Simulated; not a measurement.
# CaAu2Sb2, r2SCAN: a self-consistent calculation at fixed positions

Program: an electronic-structure code (development build), plane waves with its own PAW datasets. The cell is a known structure type with other elements put in, then strained and with its atoms displaced. It was generated, and needn't be a real material.

## Input

Lengths are in Å, energies in eV and positions fractional. Keys for the starting density, mixing and convergence are left out.

```yaml
crystal:
  lattice:
    - [0.014909, 4.728861, 0.034505]
    - [4.759955, 0.014909, -0.012729]
    - [2.402129, 2.332045, -5.442594]
  atoms:
    - { symbol: Ca, position: [0.057991, 0.003728, 0.95839] }
    - { symbol: Au, position: [0.739342, 0.231165, 0.494479] }
    - { symbol: Au, position: [0.247923, 0.779912, 0.489762] }
    - { symbol: Sb, position: [0.33932, 0.366029, 0.311319] }
    - { symbol: Sb, position: [0.629244, 0.581089, 0.70863] }
kpoints:
  mp_grid: { grid: [4, 4, 4], shift: [0.0, 0.5, 0.0] }
magnetization:
  spin_polarized: false
scf:
  occupations: { method: fermi_dirac, width: 0.0246 }
  lower_state_search: "off"
hamiltonian:
  pseudopotentials: { kind: paw }
  xc: r2scan
basis:
  ecutwfc: 500
```

## Result

- Free energy: -41147.5958 eV per cell, -8229.5192 eV per atom (its zero depends on the PAW datasets)
- Energy extrapolated to zero smearing: -41147.5924 eV per cell
- Valence electrons: 78
- k-points at the start of the run: 32
- Spin: not polarised

Electrons near each atom are the smooth valence density's integral over a sphere (radii in Å: Ca 1.40, Au 1.40, Sb 1.40). The spheres may overlap, only waves up to 11 Å⁻¹ are summed, and the values aren't ionic charges.

| Atom | Electrons |
|---|---|
| Ca 1 | 8.28 |
| Au 2 | 18.18 |
| Au 3 | 18.13 |
| Sb 4 | 13.39 |
| Sb 5 | 13.30 |

Long-wave Fourier components of the smooth valence density, as its integral over the cell times exp(-iG·r), in electrons:

| h k l | d, Å | Re | Im |
|---|---|---|---|
| 0 0 1 | 5.453 | -32.7 | 0.95 |
| 0 1 1 | 4.371 | -5.05 | 0.81 |
| 1 0 0 | 4.362 | -8.09 | -3.99 |
| 0 1 0 | 4.354 | -5.87 | -3.26 |
| 1 0 1 | 4.315 | -5.19 | -1.16 |
| 1 1 1 | 3.365 | -1.32 | 1.55 |
| 1 -1 0 | 3.344 | -1.02 | -5.22 |
| 1 0 -1 | 2.903 | 21.3 | -0.58 |
| 0 1 2 | 2.897 | 24.6 | 3.44 |
| 0 1 -1 | 2.881 | 15.3 | 2.03 |
| 1 1 0 | 2.872 | 26.9 | -1.99 |
| 1 -1 -1 | 2.869 | 17.7 | -2.42 |
| 1 0 2 | 2.862 | 21.7 | 0.42 |
| 1 1 2 | 2.855 | 17.4 | 1.60 |

This state isn't known to be the ground state.
